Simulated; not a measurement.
# Sr2Te2, PBE: a self-consistent calculation at fixed positions

Program: an electronic-structure code (development build), plane waves with its own PAW datasets. The cell is strained, with displaced atoms. It was generated, and needn't be a real material.

## Input

Lengths are in Å, energies in eV and positions fractional. Keys for the starting density, mixing and convergence are left out.

```yaml
crystal:
  lattice:
    - [-3.05934, -0.06778, 3.186971]
    - [3.115367, -0.054819, 3.242999]
    - [0.012961, 6.375452, -0.122599]
  atoms:
    - { symbol: Sr, position: [0.095549, 0.945478, 0.989148] }
    - { symbol: Sr, position: [0.511074, 0.540637, 0.483021] }
    - { symbol: Te, position: [0.988202, 0.028586, 0.507466] }
    - { symbol: Te, position: [0.544531, 0.537482, 0.011665] }
kpoints:
  mp_grid: { grid: [4, 4, 3], shift: [0.0, 0.5, 0.5] }
magnetization:
  spin_polarized: false
scf:
  occupations: { method: fermi_dirac }
  lower_state_search: "off"
hamiltonian:
  pseudopotentials: { kind: paw }
  xc: pbe
basis:
  ecutwfc: 420
```

## Result

- Free energy: -21053.7282 eV per cell, -5263.4320 eV per atom (its zero depends on the PAW datasets)
- Energy extrapolated to zero smearing: -21053.7281 eV per cell
- Valence electrons: 52
- k-points at the start of the run: 24
- Spin: not polarised

Electrons near each atom are the smooth valence density's integral over a sphere (radii in Å: Sr 1.40, Te 1.40). The spheres may overlap, only waves up to 11 Å⁻¹ are summed, and the values aren't ionic charges.

| Atom | Electrons |
|---|---|
| Sr 1 | 8.20 |
| Sr 2 | 8.12 |
| Te 3 | 14.32 |
| Te 4 | 14.39 |

Long-wave Fourier components of the smooth valence density, as its integral over the cell times exp(-iG·r), in electrons:

| h k l | d, Å | Re | Im |
|---|---|---|---|
| 0 0 1 | 6.372 | 0.01 | -0.68 |
| 0 1 0 | 4.492 | -0.02 | 4.65 |
| 1 0 0 | 4.413 | -0.69 | 1.05 |
| 0 1 -1 | 3.713 | -11.2 | 2.80 |
| 1 0 -1 | 3.679 | -11.8 | -3.63 |
| 0 1 1 | 3.632 | -10.4 | 7.26 |
| 1 0 1 | 3.578 | -10.7 | 0.85 |
| 1 1 0 | 3.213 | 28.3 | -8.89 |
| 0 0 2 | 3.186 | 29.6 | -0.69 |
| 1 -1 0 | 3.087 | 26.5 | -0.91 |
| 1 1 -1 | 2.914 | -0.66 | -2.97 |
| 1 1 1 | 2.826 | -1.35 | -3.51 |
| 1 -1 -1 | 2.783 | -1.57 | -6.18 |
| 1 -1 1 | 2.773 | -1.19 | -7.16 |

This state isn't known to be the ground state.
